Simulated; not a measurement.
# O4Na2Mn2, r2SCAN +U: a self-consistent calculation at fixed positions

Program: an electronic-structure code (development build), plane waves with its own PAW datasets. The cell matches entry 1527537 of the Crystallography Open Database, at 0.973 times its volume per atom.

## Input

Lengths are in Å, energies in eV and positions fractional. Keys for the starting density, mixing and convergence are left out.

```yaml
crystal:
  lattice:
    - [2.83312806, 0.0, 0.0]
    - [0.0, 6.28064555, 0.0]
    - [0.0, 0.0, 4.74169911]
  atoms:
    - { symbol: O, position: [0.25, 0.172, 0.75] }
    - { symbol: O, position: [0.75, 0.828, 0.25] }
    - { symbol: Na, position: [0.25, 0.133, 0.25] }
    - { symbol: Na, position: [0.75, 0.867, 0.75] }
    - { symbol: O, position: [0.25, 0.582, 0.75] }
    - { symbol: O, position: [0.75, 0.418, 0.25] }
    - { symbol: Mn, position: [0.25, 0.6265, 0.25] }
    - { symbol: Mn, position: [0.75, 0.3735, 0.75] }
kpoints:
  mp_grid: { grid: [6, 3, 4], shift: [0.0, 0.5, 0.0] }
magnetization:
  spin_polarized: true
scf:
  occupations: { method: fermi_dirac }
hamiltonian:
  pseudopotentials: { kind: paw }
  xc: r2scan
  hubbard:
    projectors: all-electron-ortho-atomic
    sites: [{ species: Mn, l: d, u_eff: 2.01 }]
basis:
  ecutwfc: 500
```

## Result

- Free energy: -13063.8502 eV per cell, -1632.9813 eV per atom (its zero depends on the PAW datasets)
- Energy extrapolated to zero smearing: -13063.8501 eV per cell
- Valence electrons: 72
- k-points at the start of the run: 38 (the crystal's symmetry wasn't imposed)
- Spin: collinear
- Total spin moment of the cell: about 0.0 μB

Electrons near each atom are the smooth valence density's integral over a sphere (radii in Å: O 0.95, Na 1.40, Mn 1.40). The spheres may overlap, only waves up to 11 Å⁻¹ are summed, and the values aren't ionic charges. The spin moments are the program's own, from other spheres that don't overlap.

| Atom | Electrons | Spin moment, μB |
|---|---|---|
| O 1 | 5.77 | 0.01 |
| O 2 | 5.77 | -0.01 |
| Na 3 | 8.56 | 0.00 |
| Na 4 | 8.56 | 0.00 |
| O 5 | 5.78 | -0.08 |
| O 6 | 5.78 | 0.08 |
| Mn 7 | 15.11 | -3.30 |
| Mn 8 | 15.11 | 3.30 |

Long-wave Fourier components of the smooth valence density, as its integral over the cell times exp(-iG·r), in electrons:

| h k l | d, Å | Re | Im |
|---|---|---|---|
| 0 1 0 | 6.281 | -12.4 | 0.00 |
| 0 1 1 | 3.784 | 9.61 | 0.00 |
| 0 1 -1 | 3.784 | -9.61 | 0.00 |
| 0 2 0 | 3.140 | -2.20 | 0.00 |
| 0 2 1 | 2.618 | -17.3 | 0.00 |
| 0 2 -1 | 2.618 | 17.3 | 0.00 |
| 1 1 0 | 2.583 | 0.78 | 0.00 |
| 1 -1 0 | 2.583 | -0.78 | 0.00 |
| 1 0 1 | 2.432 | -14.5 | 0.00 |
| 1 0 -1 | 2.432 | 14.5 | 0.00 |
| 0 0 2 | 2.371 | -44.3 | 0.00 |
| 1 1 1 | 2.268 | 1.15 | 0.00 |
| 1 1 -1 | 2.268 | -1.15 | 0.00 |
| 1 -1 1 | 2.268 | 1.15 | 0.00 |

This state isn't known to be the ground state.
